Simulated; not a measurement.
# Au4Pb2P4, a composed functional: a self-consistent calculation at fixed positions

Program: an electronic-structure code (development build), plane waves with its own PAW datasets. The cell is strained, with displaced atoms. It was generated, and needn't be a real material.

## Input

Lengths are in Å, energies in eV and positions fractional. Keys for the starting density, mixing and convergence are left out.

```yaml
crystal:
  lattice:
    - [3.145876, -0.014148, 0.045055]
    - [1.597794, -5.544846, 0.039413]
    - [-0.156175, 0.033316, -11.30726]
  atoms:
    - { symbol: Au, position: [0.248889, 0.548675, 0.743748] }
    - { symbol: Au, position: [0.769851, 0.430488, 0.258409] }
    - { symbol: Au, position: [0.975346, 0.000365, 0.994454] }
    - { symbol: Au, position: [0.010549, 0.990528, 0.505604] }
    - { symbol: Pb, position: [0.471519, 0.05756, 0.749459] }
    - { symbol: Pb, position: [0.539579, 0.968648, 0.248708] }
    - { symbol: P, position: [0.225419, 0.583048, 0.953262] }
    - { symbol: P, position: [0.82073, 0.410087, 0.455001] }
    - { symbol: P, position: [0.777932, 0.418679, 0.032885] }
    - { symbol: P, position: [0.205306, 0.603895, 0.556724] }
kpoints:
  mp_grid: { grid: [6, 3, 2], shift: [0.5, 0.5, 0.0] }
magnetization:
  spin_polarized: false
scf:
  occupations: { method: fermi_dirac, width: 0.1121 }
  lower_state_search: "off"
hamiltonian:
  pseudopotentials: { kind: paw }
  xc: { exchange: r2scan, correlation: pbesol }
basis:
  ecutwfc: 500
```

## Result

- Free energy: -79627.4569 eV per cell, -7962.7457 eV per atom (its zero depends on the PAW datasets)
- Energy extrapolated to zero smearing: -79627.3895 eV per cell
- Valence electrons: 124
- k-points at the start of the run: 18
- Spin: not polarised

Electrons near each atom are the smooth valence density's integral over a sphere (radii in Å: Au 1.40, Pb 1.40, P 1.39). The spheres may overlap, only waves up to 11 Å⁻¹ are summed, and the values aren't ionic charges.

| Atom | Electrons |
|---|---|
| Au 1 | 18.23 |
| Au 2 | 18.03 |
| Au 3 | 18.01 |
| Au 4 | 18.08 |
| Pb 5 | 12.03 |
| Pb 6 | 11.99 |
| P 7 | 5.45 |
| P 8 | 5.16 |
| P 9 | 5.34 |
| P 10 | 5.52 |

Long-wave Fourier components of the smooth valence density, as its integral over the cell times exp(-iG·r), in electrons:

| h k l | d, Å | Re | Im |
|---|---|---|---|
| 0 0 1 | 11.304 | -1.46 | 2.00 |
| 0 0 2 | 5.652 | -10.3 | 0.29 |
| 0 1 0 | 5.537 | 11.6 | -2.53 |
| 0 1 -1 | 4.984 | 8.52 | -0.46 |
| 0 1 1 | 4.962 | -6.47 | -1.49 |
| 0 1 -2 | 3.967 | 27.3 | 4.65 |
| 0 1 2 | 3.944 | 30.5 | 3.27 |
| 0 0 3 | 3.768 | 4.50 | 3.65 |
| 0 1 -3 | 3.124 | -5.23 | -4.35 |
| 0 1 3 | 3.107 | -2.41 | 1.85 |
| 1 1 0 | 3.032 | 17.9 | 3.38 |
| 1 0 0 | 3.018 | 12.2 | 1.35 |
| 1 1 -1 | 2.950 | 24.8 | 1.06 |
| 1 0 -1 | 2.935 | -28.6 | 3.18 |

This state isn't known to be the ground state.
